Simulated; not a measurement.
# N2Mo2, PBE0: a self-consistent calculation at fixed positions

Program: an electronic-structure code (development build), plane waves with its own PAW datasets. The cell is a known structure type with other elements put in, at an estimated volume. It was generated, and needn't be a real material.

## Input

Lengths are in Å, energies in eV and positions fractional. Keys for the starting density, mixing and convergence are left out.

```yaml
crystal:
  lattice:
    - [1.483077, 2.568763, 0.0]
    - [-1.483077, 2.568763, 0.0]
    - [0.0, 0.0, 4.763922]
  atoms:
    - { symbol: "N", position: [0.3333, 0.3334, 0.25] }
    - { symbol: "N", position: [0.6666, 0.6667, 0.75] }
    - { symbol: Mo, position: [0.0, 0.0, 0.0], spin: 2.0 }
    - { symbol: Mo, position: [0.0, 0.0, 0.5], spin: -2.0 }
kpoints:
  mp_grid: { grid: [7, 7, 4], shift: [0, 0, 0] }
magnetization:
  spin_polarized: true
scf:
  occupations: { method: fermi_dirac }
hamiltonian:
  pseudopotentials: { kind: paw }
  xc: pbe0
basis:
  ecutwfc: 420
```

## Result

- Free energy: -10681.4263 eV per cell, -2670.3566 eV per atom (its zero depends on the PAW datasets)
- Energy extrapolated to zero smearing: -10681.4183 eV per cell
- Valence electrons: 38
- k-points at the start of the run: 60
- Spin: collinear
- Total spin moment of the cell: about 0.0 μB

Electrons near each atom are the smooth valence density's integral over a sphere (radii in Å: N 1.02, Mo 1.40). The spheres may overlap, only waves up to 11 Å⁻¹ are summed, and the values aren't ionic charges. The spin moments are the program's own, from other spheres that don't overlap.

| Atom | Electrons | Spin moment, μB |
|---|---|---|
| N 1 | 5.31 | 0.00 |
| N 2 | 5.31 | 0.00 |
| Mo 3 | 13.81 | 0.24 |
| Mo 4 | 13.81 | -0.24 |

Long-wave Fourier components of the smooth valence density, as its integral over the cell times exp(-iG·r), in electrons:

| h k l | d, Å | Re | Im |
|---|---|---|---|
| 0 1 0 | 2.569 | 10.0 | 0.00 |
| 1 0 0 | 2.569 | 10.0 | 0.00 |
| 1 1 0 | 2.569 | 10.0 | 0.00 |
| 0 0 2 | 2.382 | 6.06 | 0.00 |
| 0 1 1 | 2.261 | -4.38 | 0.00 |
| 0 1 -1 | 2.261 | 4.38 | 0.00 |
| 1 0 1 | 2.261 | -4.38 | 0.00 |
| 1 0 -1 | 2.261 | 4.38 | 0.00 |
| 1 1 1 | 2.261 | 4.38 | 0.00 |
| 1 1 -1 | 2.261 | -4.38 | 0.00 |
| 0 1 2 | 1.747 | 8.07 | 0.00 |
| 0 1 -2 | 1.747 | 8.07 | 0.00 |
| 1 0 2 | 1.747 | 8.07 | 0.00 |
| 1 0 -2 | 1.747 | 8.07 | 0.00 |

This state isn't known to be the ground state.
